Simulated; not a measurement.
# SeHg2Cl5Br, PBE: a self-consistent calculation at fixed positions

Program: an electronic-structure code (development build), plane waves with its own PAW datasets. The cell is a crystal's, with a point defect. It was generated, and needn't be a real material.

## Input

Lengths are in Å, energies in eV and positions fractional. Keys for the starting density, mixing and convergence are left out.

```yaml
crystal:
  lattice:
    - [-0.00125, 4.787505, 4.814052]
    - [4.804565, -0.006731, 4.819534]
    - [4.817771, 4.806193, -0.019937]
  atoms:
    - { symbol: Se, position: [0.0176, 0.001668, 0.010903] }
    - { symbol: Hg, position: [0.264439, 0.215601, 0.278662] }
    - { symbol: Hg, position: [0.746546, 0.750343, 0.771297] }
    - { symbol: Cl, position: [0.756809, 0.242895, 0.25259] }
    - { symbol: Cl, position: [0.236566, 0.774808, 0.229456] }
    - { symbol: Cl, position: [0.24386, 0.742299, 0.753239] }
    - { symbol: Br, position: [0.771417, 0.2224, 0.776022] }
    - { symbol: Cl, position: [0.24206, 0.262911, 0.743397] }
    - { symbol: Cl, position: [0.765115, 0.756988, 0.227921] }
kpoints:
  mp_grid: { grid: [3, 3, 3], shift: [0.5, 0.5, 0.5] }
magnetization:
  spin_polarized: false
scf:
  occupations: { method: fermi_dirac }
  lower_state_search: "off"
hamiltonian:
  pseudopotentials: { kind: paw }
  xc: pbe
basis:
  ecutwfc: 420
```

## Result

- Free energy: -41276.8247 eV per cell, -4586.3139 eV per atom (its zero depends on the PAW datasets)
- Energy extrapolated to zero smearing: -41276.7492 eV per cell
- Valence electrons: 98
- k-points at the start of the run: 14
- Spin: not polarised

Electrons near each atom are the smooth valence density's integral over a sphere (radii in Å: Se 1.40, Hg 1.40, Cl 1.28, Br 1.40). The spheres may overlap, only waves up to 11 Å⁻¹ are summed, and the values aren't ionic charges.

| Atom | Electrons |
|---|---|
| Se 1 | 15.32 |
| Hg 2 | 18.31 |
| Hg 3 | 18.31 |
| Cl 4 | 6.16 |
| Cl 5 | 6.32 |
| Cl 6 | 6.12 |
| Br 7 | 6.13 |
| Cl 8 | 6.16 |
| Cl 9 | 6.15 |

Long-wave Fourier components of the smooth valence density, as its integral over the cell times exp(-iG·r), in electrons:

| h k l | d, Å | Re | Im |
|---|---|---|---|
| 0 0 1 | 5.577 | 15.2 | -1.06 |
| 0 1 0 | 5.557 | 19.1 | 0.63 |
| 1 0 0 | 5.549 | 14.3 | -1.82 |
| 1 1 1 | 5.547 | 13.1 | -2.77 |
| 1 1 0 | 4.827 | -9.21 | -2.77 |
| 0 1 1 | 4.812 | -9.18 | 0.47 |
| 1 0 1 | 4.800 | -7.56 | 4.64 |
| 1 0 -1 | 3.413 | 29.9 | 3.58 |
| 0 1 -1 | 3.413 | 30.5 | 9.52 |
| 1 2 1 | 3.403 | 29.5 | -2.03 |
| 1 1 2 | 3.402 | 30.2 | -8.54 |
| 2 1 1 | 3.395 | 30.6 | -5.96 |
| 1 -1 0 | 3.394 | 30.7 | -4.14 |
| 1 1 -1 | 2.916 | 13.1 | 0.70 |

This state isn't known to be the ground state.
